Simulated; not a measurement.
# LaRhGa3, r2SCAN: a self-consistent calculation at fixed positions

Program: an electronic-structure code (development build), plane waves with its own PAW datasets. The cell is a known structure type with other elements put in, at an estimated volume. It was generated, and needn't be a real material.

## Input

Lengths are in Å, energies in eV and positions fractional. Keys for the starting density, mixing and convergence are left out.

```yaml
crystal:
  lattice:
    - [0.0, 4.251445, 0.0]
    - [4.251445, 0.0, 0.0]
    - [2.125723, 2.125723, -5.415127]
  atoms:
    - { symbol: La, position: [0.1483, 0.1483, 0.7034] }
    - { symbol: Rh, position: [0.52047, 0.52047, 0.95906] }
    - { symbol: Ga, position: [0.89813, 0.39813, 0.20374] }
    - { symbol: Ga, position: [0.39813, 0.89813, 0.20374] }
    - { symbol: Ga, position: [0.74362, 0.74362, 0.51276] }
kpoints:
  mp_grid: { grid: [5, 5, 4], shift: [0.0, 0.0, 0.5] }
magnetization:
  spin_polarized: false
scf:
  occupations: { method: fermi_dirac, width: 0.0632 }
  lower_state_search: "off"
hamiltonian:
  pseudopotentials: { kind: paw }
  xc: r2scan
basis:
  ecutwfc: 500
```

## Result

- Free energy: -24054.6019 eV per cell, -4810.9204 eV per atom (its zero depends on the PAW datasets)
- Energy extrapolated to zero smearing: -24054.5885 eV per cell
- Valence electrons: 67
- k-points at the start of the run: 30
- Spin: not polarised

Electrons near each atom are the smooth valence density's integral over a sphere (radii in Å: La 1.40, Rh 1.40, Ga 1.40). The spheres may overlap, only waves up to 11 Å⁻¹ are summed, and the values aren't ionic charges.

| Atom | Electrons |
|---|---|
| La 1 | 8.17 |
| Rh 2 | 16.50 |
| Ga 3 | 12.14 |
| Ga 4 | 12.14 |
| Ga 5 | 12.32 |

Long-wave Fourier components of the smooth valence density, as its integral over the cell times exp(-iG·r), in electrons:

| h k l | d, Å | Re | Im |
|---|---|---|---|
| 0 0 1 | 5.415 | 7.10 | -9.80 |
| 0 1 0 | 3.957 | -9.86 | 7.36 |
| 0 1 1 | 3.957 | -9.85 | -7.36 |
| 1 0 0 | 3.957 | -9.86 | 7.36 |
| 1 0 1 | 3.957 | -9.85 | -7.36 |
| 1 -1 0 | 3.006 | 5.55 | 0.00 |
| 1 1 1 | 3.006 | 5.55 | 0.00 |
| 0 1 2 | 2.752 | -11.3 | 6.04 |
| 0 1 -1 | 2.752 | -11.3 | -6.04 |
| 1 0 2 | 2.752 | -11.3 | 6.04 |
| 1 0 -1 | 2.752 | -11.3 | -6.04 |
| 0 0 2 | 2.708 | -0.03 | -7.73 |
| 1 -1 1 | 2.628 | -4.96 | 22.1 |
| 1 -1 -1 | 2.628 | -4.96 | -22.1 |

This state isn't known to be the ground state.
